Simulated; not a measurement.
# GdC4O4, PBEsol: a self-consistent calculation at fixed positions

Program: an electronic-structure code (development build), plane waves with its own PAW datasets. The system is an isolated atom, molecule or cluster in a periodic box.

## Input

Lengths are in Å, energies in eV and positions fractional. Keys for the starting density, mixing and convergence are left out.

```yaml
crystal:
  lattice:
    - [11.783453, 0.0, 0.0]
    - [0.0, 11.783453, 0.0]
    - [0.0, 0.0, 11.783453]
  atoms:
    - { symbol: Gd, position: [0.5, 0.5, 0.5], spin: -2.0 }
    - { symbol: C, position: [0.62816269, 0.62816269, 0.62816269] }
    - { symbol: O, position: [0.68450889, 0.68450889, 0.68450889] }
    - { symbol: C, position: [0.62816269, 0.37183731, 0.37183731] }
    - { symbol: O, position: [0.68450889, 0.31549111, 0.31549111] }
    - { symbol: C, position: [0.37183731, 0.62816269, 0.37183731] }
    - { symbol: O, position: [0.31549111, 0.68450889, 0.31549111] }
    - { symbol: C, position: [0.37183731, 0.37183731, 0.62816269] }
    - { symbol: O, position: [0.31549111, 0.31549111, 0.68450889] }
kpoints:
  mp_grid: { grid: [1, 1, 1], shift: [0.0, 0.0, 0.0] }
magnetization:
  spin_polarized: true
scf:
  occupations: { method: fermi_dirac }
hamiltonian:
  pseudopotentials: { kind: paw }
  xc: pbesol
basis:
  ecutwfc: 420
```

## Result

- Free energy: -12449.8488 eV per cell, -1383.3165 eV per atom (its zero depends on the PAW datasets)
- Valence electrons: 58
- Spin: collinear
- Total spin moment of the cell: about -9.5 μB

Electrons near each atom are the smooth valence density's integral over a sphere (radii in Å: Gd 1.40, C 1.06, O 0.95). The spheres may overlap, only waves up to 11 Å⁻¹ are summed, and the values aren't ionic charges. The spin moments are the program's own, from other spheres that don't overlap.

| Atom | Electrons | Spin moment, μB |
|---|---|---|
| Gd 1 | 15.73 | -7.06 |
| C 2 | 4.72 | -0.04 |
| O 3 | 5.95 | -0.06 |
| C 4 | 4.72 | -0.04 |
| O 5 | 5.95 | -0.06 |
| C 6 | 4.72 | -0.04 |
| O 7 | 5.95 | -0.06 |
| C 8 | 4.72 | -0.04 |
| O 9 | 5.95 | -0.06 |

Long-wave Fourier components of the smooth valence density, as its integral over the cell times exp(-iG·r), in electrons:

| h k l | d, Å | Re | Im |
|---|---|---|---|
| 0 0 1 | 11.784 | -37.1 | 0.00 |
| 0 1 0 | 11.784 | -37.1 | 0.00 |
| 1 0 0 | 11.784 | -37.1 | 0.00 |
| 0 1 1 | 8.332 | 27.1 | 0.00 |
| 0 1 -1 | 8.332 | 27.1 | 0.00 |
| 1 0 1 | 8.332 | 27.1 | 0.00 |
| 1 0 -1 | 8.332 | 27.1 | 0.00 |
| 1 1 0 | 8.332 | 27.1 | 0.00 |
| 1 -1 0 | 8.332 | 27.1 | 0.00 |
| 1 1 1 | 6.803 | -21.8 | -22.7 |
| 1 1 -1 | 6.803 | -21.8 | 22.7 |
| 1 -1 1 | 6.803 | -21.8 | 22.7 |
| 1 -1 -1 | 6.803 | -21.8 | -22.7 |
| 0 0 2 | 5.892 | -0.45 | 0.00 |

This state isn't known to be the ground state.
